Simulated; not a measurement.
# Hg2V4, a composed functional: a self-consistent calculation at fixed positions

Program: an electronic-structure code (development build), plane waves with its own PAW datasets. The cell is a known structure type with other elements put in, at an estimated volume. It was generated, and needn't be a real material.

## Input

Lengths are in Å, energies in eV and positions fractional. Keys for the starting density, mixing and convergence are left out.

```yaml
crystal:
  lattice:
    - [3.38752245, 0.0, 0.0]
    - [0.0, 3.38752245, 0.0]
    - [0.0, 0.0, 9.60977222]
  atoms:
    - { symbol: Hg, position: [0.0, 0.0, 0.0] }
    - { symbol: Hg, position: [0.5, 0.5, 0.5] }
    - { symbol: V, position: [0.0, 0.5, 0.139] }
    - { symbol: V, position: [0.0, 0.5, 0.639] }
    - { symbol: V, position: [0.5, 0.0, 0.361] }
    - { symbol: V, position: [0.5, 0.0, 0.861] }
kpoints:
  mp_grid: { grid: [5, 5, 2], shift: [0.0, 0.0, 0.5] }
magnetization:
  spin_polarized: false
scf:
  occupations: { method: fermi_dirac }
  lower_state_search: "off"
hamiltonian:
  pseudopotentials: { kind: paw }
  xc: { exchange: rpw86, correlation: lyp }
basis:
  ecutwfc: 420
```

## Result

- Free energy: -39480.5307 eV per cell, -6580.0884 eV per atom (its zero depends on the PAW datasets)
- Energy extrapolated to zero smearing: -39480.3369 eV per cell
- Valence electrons: 92
- k-points at the start of the run: 6
- Spin: not polarised

Electrons near each atom are the smooth valence density's integral over a sphere (radii in Å: Hg 1.40, V 1.40). The spheres may overlap, only waves up to 11 Å⁻¹ are summed, and the values aren't ionic charges.

| Atom | Electrons |
|---|---|
| Hg 1 | 19.74 |
| Hg 2 | 19.74 |
| V 3 | 12.80 |
| V 4 | 12.80 |
| V 5 | 12.80 |
| V 6 | 12.80 |

Long-wave Fourier components of the smooth valence density, as its integral over the cell times exp(-iG·r), in electrons:

| h k l | d, Å | Re | Im |
|---|---|---|---|
| 0 0 2 | 4.805 | 25.1 | 0.00 |
| 0 1 1 | 3.195 | 26.2 | 0.00 |
| 0 1 -1 | 3.195 | 26.2 | 0.00 |
| 1 0 1 | 3.195 | 26.2 | 0.00 |
| 1 0 -1 | 3.195 | 26.2 | 0.00 |
| 0 1 2 | 2.769 | 0.00 | 31.0 |
| 0 1 -2 | 2.769 | 0.00 | -31.0 |
| 1 0 2 | 2.769 | 0.00 | -31.0 |
| 1 0 -2 | 2.769 | 0.00 | 31.0 |
| 0 0 4 | 2.402 | -6.35 | 0.00 |
| 1 1 0 | 2.395 | -8.00 | 0.00 |
| 1 -1 0 | 2.395 | -8.00 | 0.00 |
| 0 1 3 | 2.328 | 19.1 | 0.00 |
| 0 1 -3 | 2.328 | 19.1 | 0.00 |

This state isn't known to be the ground state.
